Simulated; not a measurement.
# Os4La2, PBE: a self-consistent calculation at fixed positions

Program: an electronic-structure code (development build), plane waves with its own PAW datasets. The cell is a known structure type with other elements put in, then strained and with its atoms displaced. It was generated, and needn't be a real material.

## Input

Lengths are in Å, energies in eV and positions fractional. Keys for the starting density, mixing and convergence are left out.

```yaml
crystal:
  lattice:
    - [-0.02198, 3.929114, 3.909192]
    - [3.84108, 0.018609, 3.868603]
    - [3.865382, 3.912826, -0.005693]
  atoms:
    - { symbol: Os, position: [0.662367, 0.56179, 0.671745] }
    - { symbol: Os, position: [0.092366, 0.578682, 0.694589] }
    - { symbol: Os, position: [0.679404, 0.567507, 0.152564] }
    - { symbol: Os, position: [0.712009, 0.068003, 0.599676] }
    - { symbol: La, position: [0.995714, 0.982026, 0.976567] }
    - { symbol: La, position: [0.256883, 0.242404, 0.230243] }
kpoints:
  mp_grid: { grid: [4, 4, 4], shift: [0.5, 0.0, 0.5] }
magnetization:
  spin_polarized: false
scf:
  occupations: { method: fermi_dirac }
  lower_state_search: "off"
hamiltonian:
  pseudopotentials: { kind: paw }
  xc: pbe
basis:
  ecutwfc: 420
```

## Result

- Free energy: -58036.9021 eV per cell, -9672.8170 eV per atom (its zero depends on the PAW datasets)
- Energy extrapolated to zero smearing: -58036.7931 eV per cell
- Valence electrons: 86
- k-points at the start of the run: 32
- Spin: not polarised

Electrons near each atom are the smooth valence density's integral over a sphere (radii in Å: Os 1.40, La 1.40). The spheres may overlap, only waves up to 11 Å⁻¹ are summed, and the values aren't ionic charges.

| Atom | Electrons |
|---|---|
| Os 1 | 14.98 |
| Os 2 | 15.17 |
| Os 3 | 15.03 |
| Os 4 | 15.01 |
| La 5 | 8.51 |
| La 6 | 8.46 |

Long-wave Fourier components of the smooth valence density, as its integral over the cell times exp(-iG·r), in electrons:

| h k l | d, Å | Re | Im |
|---|---|---|---|
| 1 0 0 | 4.521 | 2.21 | 20.3 |
| 0 0 1 | 4.496 | -5.29 | 13.8 |
| 1 1 1 | 4.487 | -11.6 | -8.67 |
| 0 1 0 | 4.458 | -15.1 | 4.39 |
| 1 0 1 | 3.912 | -1.89 | 1.14 |
| 1 1 0 | 3.891 | -1.24 | -0.65 |
| 0 1 1 | 3.864 | -8.29 | -0.97 |
| 2 1 1 | 2.771 | 5.08 | -6.34 |
| 1 0 -1 | 2.758 | 6.49 | -9.49 |
| 1 1 2 | 2.750 | 6.78 | 6.42 |
| 1 -1 0 | 2.748 | 6.26 | -3.62 |
| 0 1 -1 | 2.747 | 3.98 | 4.48 |
| 1 2 1 | 2.726 | 6.29 | 1.56 |
| 2 0 1 | 2.363 | 13.8 | 7.21 |

This state isn't known to be the ground state.
